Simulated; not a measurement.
# Rh4Ge12, r2SCAN: a self-consistent calculation at fixed positions

Program: an electronic-structure code (development build), plane waves with its own PAW datasets. The cell is a known structure type with other elements put in, at an estimated volume. It was generated, and needn't be a real material.

## Input

Lengths are in Å, energies in eV and positions fractional. Keys for the starting density, mixing and convergence are left out.

```yaml
crystal:
  lattice:
    - [-4.06274, 4.06274, 4.06274]
    - [4.06274, -4.06274, 4.06274]
    - [4.06274, 4.06274, -4.06274]
  atoms:
    - { symbol: Rh, position: [0.5, 0.5, 0.5] }
    - { symbol: Rh, position: [0.0, 0.0, 0.5] }
    - { symbol: Rh, position: [0.5, 0.0, 0.0] }
    - { symbol: Rh, position: [0.0, 0.5, 0.0] }
    - { symbol: Ge, position: [0.4942, 0.1459, 0.3483] }
    - { symbol: Ge, position: [0.7976, 0.1459, 0.6517] }
    - { symbol: Ge, position: [0.5058, 0.8541, 0.6517] }
    - { symbol: Ge, position: [0.2024, 0.8541, 0.3483] }
    - { symbol: Ge, position: [0.3483, 0.4942, 0.1459] }
    - { symbol: Ge, position: [0.6517, 0.7976, 0.1459] }
    - { symbol: Ge, position: [0.6517, 0.5058, 0.8541] }
    - { symbol: Ge, position: [0.3483, 0.2024, 0.8541] }
    - { symbol: Ge, position: [0.1459, 0.3483, 0.4942] }
    - { symbol: Ge, position: [0.1459, 0.6517, 0.7976] }
    - { symbol: Ge, position: [0.8541, 0.6517, 0.5058] }
    - { symbol: Ge, position: [0.8541, 0.3483, 0.2024] }
kpoints:
  mp_grid: { grid: [3, 3, 3], shift: [0.0, 0.0, 0.0] }
magnetization:
  spin_polarized: false
scf:
  occupations: { method: fermi_dirac }
  lower_state_search: "off"
hamiltonian:
  pseudopotentials: { kind: paw }
  xc: r2scan
basis:
  ecutwfc: 500
```

## Result

- Free energy: -77292.6352 eV per cell, -4830.7897 eV per atom (its zero depends on the PAW datasets)
- Energy extrapolated to zero smearing: -77292.5060 eV per cell
- Valence electrons: 236
- k-points at the start of the run: 4
- Spin: not polarised

Electrons near each atom are the smooth valence density's integral over a sphere (radii in Å: Rh 1.40, Ge 1.40). The spheres may overlap, only waves up to 11 Å⁻¹ are summed, and the values aren't ionic charges.

| Atom | Electrons |
|---|---|
| Rh 1 | 16.94 |
| Rh 2 | 16.94 |
| Rh 3 | 16.94 |
| Rh 4 | 16.94 |
| Ge 5 | 13.33 |
| Ge 6 | 13.33 |
| Ge 7 | 13.33 |
| Ge 8 | 13.33 |
| Ge 9 | 13.33 |
| Ge 10 | 13.33 |
| Ge 11 | 13.33 |
| Ge 12 | 13.33 |
| Ge 13 | 13.33 |
| Ge 14 | 13.33 |
| Ge 15 | 13.33 |
| Ge 16 | 13.33 |

Long-wave Fourier components of the smooth valence density, as its integral over the cell times exp(-iG·r), in electrons:

| h k l | d, Å | Re | Im |
|---|---|---|---|
| 0 0 1 | 5.746 | -16.0 | 0.00 |
| 0 1 0 | 5.746 | -16.0 | 0.00 |
| 0 1 -1 | 5.746 | -16.0 | 0.00 |
| 1 0 0 | 5.746 | -16.0 | 0.00 |
| 1 0 -1 | 5.746 | -16.0 | 0.00 |
| 1 -1 0 | 5.746 | -16.0 | 0.00 |
| 1 1 -1 | 4.063 | -34.1 | 0.00 |
| 1 -1 1 | 4.063 | -34.1 | 0.00 |
| 1 -1 -1 | 4.063 | -34.1 | 0.00 |
| 0 1 1 | 3.317 | -16.4 | 0.00 |
| 0 1 -2 | 3.317 | -16.4 | 0.00 |
| 0 2 -1 | 3.317 | -16.4 | 0.00 |
| 1 0 1 | 3.317 | -16.4 | 0.00 |
| 1 0 -2 | 3.317 | -16.4 | 0.00 |

This state isn't known to be the ground state.
